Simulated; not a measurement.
# Se2Cs4Cl12, r2SCAN: a self-consistent calculation at fixed positions

Program: an electronic-structure code (development build), plane waves with its own PAW datasets. The cell is strained, with displaced atoms. It was generated, and needn't be a real material.

## Input

Lengths are in Å, energies in eV and positions fractional. Keys for the starting density, mixing and convergence are left out.

```yaml
crystal:
  lattice:
    - [-5.302445, -0.017274, 5.126049]
    - [5.387204, -0.011004, 5.210808]
    - [0.00627, 10.177173, -0.028278]
  atoms:
    - { symbol: Se, position: [0.996791, 0.01311, 0.000278] }
    - { symbol: Se, position: [0.502198, 0.507014, 0.489543] }
    - { symbol: Cs, position: [0.004268, 0.500433, 0.240428] }
    - { symbol: Cs, position: [0.504616, 0.017273, 0.756943] }
    - { symbol: Cs, position: [0.001601, 0.50894, 0.751153] }
    - { symbol: Cs, position: [0.494271, 0.993466, 0.250927] }
    - { symbol: Cl, position: [0.2612, 0.742645, 0.498126] }
    - { symbol: Cl, position: [0.761896, 0.235772, 0.991085] }
    - { symbol: Cl, position: [0.971959, 0.004438, 0.233377] }
    - { symbol: Cl, position: [0.49546, 0.517639, 0.731385] }
    - { symbol: Cl, position: [0.235373, 0.766331, 0.988891] }
    - { symbol: Cl, position: [0.727666, 0.26608, 0.490419] }
    - { symbol: Cl, position: [0.992524, 0.008159, 0.753098] }
    - { symbol: Cl, position: [0.507422, 0.489353, 0.260997] }
    - { symbol: Cl, position: [0.241466, 0.233668, 0.995894] }
    - { symbol: Cl, position: [0.712023, 0.737727, 0.500981] }
    - { symbol: Cl, position: [0.246944, 0.283172, 0.506309] }
    - { symbol: Cl, position: [0.750531, 0.780263, 0.990241] }
kpoints:
  mp_grid: { grid: [3, 3, 2], shift: [0.5, 0.0, 0.0] }
magnetization:
  spin_polarized: false
scf:
  occupations: { method: fermi_dirac }
  lower_state_search: "off"
hamiltonian:
  pseudopotentials: { kind: paw }
  xc: r2scan
basis:
  ecutwfc: 500
```

## Result

- Free energy: -46726.2496 eV per cell, -2595.9028 eV per atom (its zero depends on the PAW datasets)
- Energy extrapolated to zero smearing: -46726.2495 eV per cell
- Valence electrons: 152
- k-points at the start of the run: 10
- Spin: not polarised

Electrons near each atom are the smooth valence density's integral over a sphere (radii in Å: Se 1.40, Cs 1.40, Cl 1.28). The spheres may overlap, only waves up to 11 Å⁻¹ are summed, and the values aren't ionic charges.

| Atom | Electrons |
|---|---|
| Se 1 | 14.67 |
| Se 2 | 14.79 |
| Cs 3 | 6.67 |
| Cs 4 | 6.68 |
| Cs 5 | 6.68 |
| Cs 6 | 6.68 |
| Cl 7 | 6.15 |
| Cl 8 | 6.16 |
| Cl 9 | 6.18 |
| Cl 10 | 6.18 |
| Cl 11 | 6.15 |
| Cl 12 | 6.16 |
| Cl 13 | 6.15 |
| Cl 14 | 6.20 |
| Cl 15 | 6.18 |
| Cl 16 | 6.22 |
| Cl 17 | 6.18 |
| Cl 18 | 6.17 |

Long-wave Fourier components of the smooth valence density, as the integral over the cell of the density times exp(-iG·r), in electrons:

| h k l | d, Å | Re | Im |
|---|---|---|---|
| 0 0 1 | 10.177 | 0.40 | 0.34 |
| 0 1 0 | 7.491 | 0.30 | -0.76 |
| 1 0 0 | 7.371 | -1.38 | 1.38 |
| 0 1 -1 | 6.042 | 35.7 | -3.04 |
| 0 1 1 | 6.024 | 34.4 | -0.90 |
| 1 0 -1 | 5.983 | 32.8 | -0.64 |
| 1 0 1 | 5.956 | 34.8 | 1.71 |
| 1 -1 0 | 5.344 | 25.3 | 5.17 |
| 1 1 0 | 5.168 | 26.0 | -0.61 |
| 0 0 2 | 5.088 | 25.5 | 2.86 |
| 1 -1 -1 | 4.734 | -0.79 | 0.50 |
| 1 -1 1 | 4.729 | -0.92 | -0.14 |
| 1 1 -1 | 4.618 | -0.95 | 2.04 |
| 1 1 1 | 4.598 | -1.21 | -0.24 |

This state isn't known to be the ground state.
